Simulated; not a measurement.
# SCSnH5F, PBE: a self-consistent calculation at fixed positions

Program: an electronic-structure code (development build), plane waves with its own PAW datasets. The system is an isolated atom, molecule or cluster in a periodic box.

## Input

Lengths are in Å, energies in eV and positions fractional. Keys for the starting density, mixing and convergence are left out.

```yaml
crystal:
  lattice:
    - [12.706949, 0.0, 0.0]
    - [0.0, 12.784503, 0.0]
    - [0.0, 0.0, 14.145347]
  atoms:
    - { symbol: S, position: [0.506494328, 0.560560885, 0.379780705] }
    - { symbol: C, position: [0.436024438, 0.539907733, 0.489013981] }
    - { symbol: Sn, position: [0.532518235, 0.462040086, 0.584814863] }
    - { symbol: H, position: [0.457983905, 0.480425865, 0.329418215] }
    - { symbol: H, position: [0.366707611, 0.498251827, 0.475652803] }
    - { symbol: F, position: [0.407845852, 0.635516911, 0.524568453] }
    - { symbol: H, position: [0.580761638, 0.542397987, 0.670581785] }
    - { symbol: H, position: [0.633292389, 0.400422663, 0.527604995] }
    - { symbol: H, position: [0.464566748, 0.364483089, 0.644034516] }
kpoints:
  mp_grid: { grid: [1, 1, 1], shift: [0.0, 0.0, 0.0] }
magnetization:
  spin_polarized: false
scf:
  occupations: { method: fermi_dirac }
  lower_state_search: "off"
hamiltonian:
  pseudopotentials: { kind: paw }
  xc: pbe
basis:
  ecutwfc: 420
```

## Result

- Free energy: -8062.3067 eV per cell, -895.8119 eV per atom (its zero depends on the PAW datasets)
- Energy extrapolated to zero smearing: -8062.3067 eV per cell
- Valence electrons: 36
- k-points at the start of the run: 1
- Spin: not polarised

Electrons near each atom are the smooth valence density's integral over a sphere (radii in Å: S 1.32, C 1.06, Sn 1.40, H 0.66, F 0.96). The spheres may overlap, only waves up to 11 Å⁻¹ are summed, and the values aren't ionic charges.

| Atom | Electrons |
|---|---|
| S 1 | 5.63 |
| C 2 | 4.70 |
| Sn 3 | 12.68 |
| H 4 | 0.71 |
| H 5 | 0.94 |
| F 6 | 6.83 |
| H 7 | 0.66 |
| H 8 | 0.66 |
| H 9 | 0.65 |

Long-wave Fourier components of the smooth valence density, as its integral over the cell times exp(-iG·r), in electrons:

| h k l | d, Å | Re | Im |
|---|---|---|---|
| 0 0 1 | 14.145 | -30.1 | 4.56 |
| 0 1 0 | 12.784 | -30.9 | 4.02 |
| 1 0 0 | 12.707 | -32.3 | -2.26 |
| 0 1 1 | 9.485 | 28.3 | -7.83 |
| 0 1 -1 | 9.485 | 23.0 | -0.06 |
| 1 0 1 | 9.453 | 25.4 | -1.41 |
| 1 0 -1 | 9.453 | 28.1 | 6.77 |
| 1 1 0 | 9.012 | 31.8 | -2.19 |
| 1 -1 0 | 9.012 | 24.0 | 4.33 |
| 1 1 1 | 7.601 | -28.0 | 5.80 |
| 1 1 -1 | 7.601 | -25.8 | -2.41 |
| 1 -1 1 | 7.601 | -15.1 | -1.80 |
| 1 -1 -1 | 7.601 | -23.3 | -7.66 |
| 0 0 2 | 7.073 | 16.7 | -8.21 |

This state isn't known to be the ground state.
